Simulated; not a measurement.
# Hg2Mn, a composed functional: a self-consistent calculation at fixed positions

Program: an electronic-structure code (development build), plane waves with its own PAW datasets. The cell is a known structure type with other elements put in, at an estimated volume. It was generated, and needn't be a real material.

## Input

Lengths are in Å, energies in eV and positions fractional. Keys for the starting density, mixing and convergence are left out.

```yaml
crystal:
  lattice:
    - [0.0, 3.1261, 3.1261]
    - [3.1261, 0.0, 3.1261]
    - [3.1261, 3.1261, 0.0]
  atoms:
    - { symbol: Hg, position: [0.25, 0.25, 0.25] }
    - { symbol: Hg, position: [0.75, 0.75, 0.75] }
    - { symbol: Mn, position: [0.0, 0.0, 0.0], spin: 4.5 }
kpoints:
  mp_grid: { grid: [5, 5, 5], shift: [0, 0, 0] }
magnetization:
  spin_polarized: true
scf:
  occupations: { method: fermi_dirac, width: 0.0903 }
hamiltonian:
  pseudopotentials: { kind: paw }
  xc: { exchange: pbesol, correlation: pbesol, exx: { coeff: 0.376 } }
basis:
  ecutwfc: 420
```

## Result

- Free energy: -31339.0520 eV per cell, -10446.3507 eV per atom (its zero depends on the PAW datasets)
- Energy extrapolated to zero smearing: -31339.0507 eV per cell
- Valence electrons: 55
- k-points at the start of the run: 10
- Spin: collinear
- Total spin moment of the cell: about 4.8 μB

Electrons near each atom are the smooth valence density's integral over a sphere (radii in Å: Hg 1.40, Mn 1.40). The spheres may overlap, only waves up to 11 Å⁻¹ are summed, and the values aren't ionic charges. The spin moments are the program's own, from other spheres that don't overlap.

| Atom | Electrons | Spin moment, μB |
|---|---|---|
| Hg 1 | 18.73 | 0.03 |
| Hg 2 | 18.73 | 0.03 |
| Mn 3 | 14.16 | 4.50 |

Long-wave Fourier components of the smooth valence density, as its integral over the cell times exp(-iG·r), in electrons:

| h k l | d, Å | Re | Im |
|---|---|---|---|
| 0 0 1 | 3.610 | 11.3 | 0.00 |
| 0 1 0 | 3.610 | 11.3 | 0.00 |
| 1 0 0 | 3.610 | 11.3 | 0.00 |
| 1 1 1 | 3.610 | 11.3 | 0.00 |
| 0 1 1 | 3.126 | -15.3 | 0.00 |
| 1 0 1 | 3.126 | -15.3 | 0.00 |
| 1 1 0 | 3.126 | -15.3 | 0.00 |
| 0 1 -1 | 2.211 | 26.2 | 0.00 |
| 1 0 -1 | 2.211 | 26.2 | 0.00 |
| 1 1 2 | 2.211 | 26.2 | 0.00 |
| 1 -1 0 | 2.211 | 26.2 | 0.00 |
| 1 2 1 | 2.211 | 26.2 | 0.00 |
| 2 1 1 | 2.211 | 26.2 | 0.00 |
| 0 1 2 | 1.885 | 7.06 | 0.00 |

This state isn't known to be the ground state.
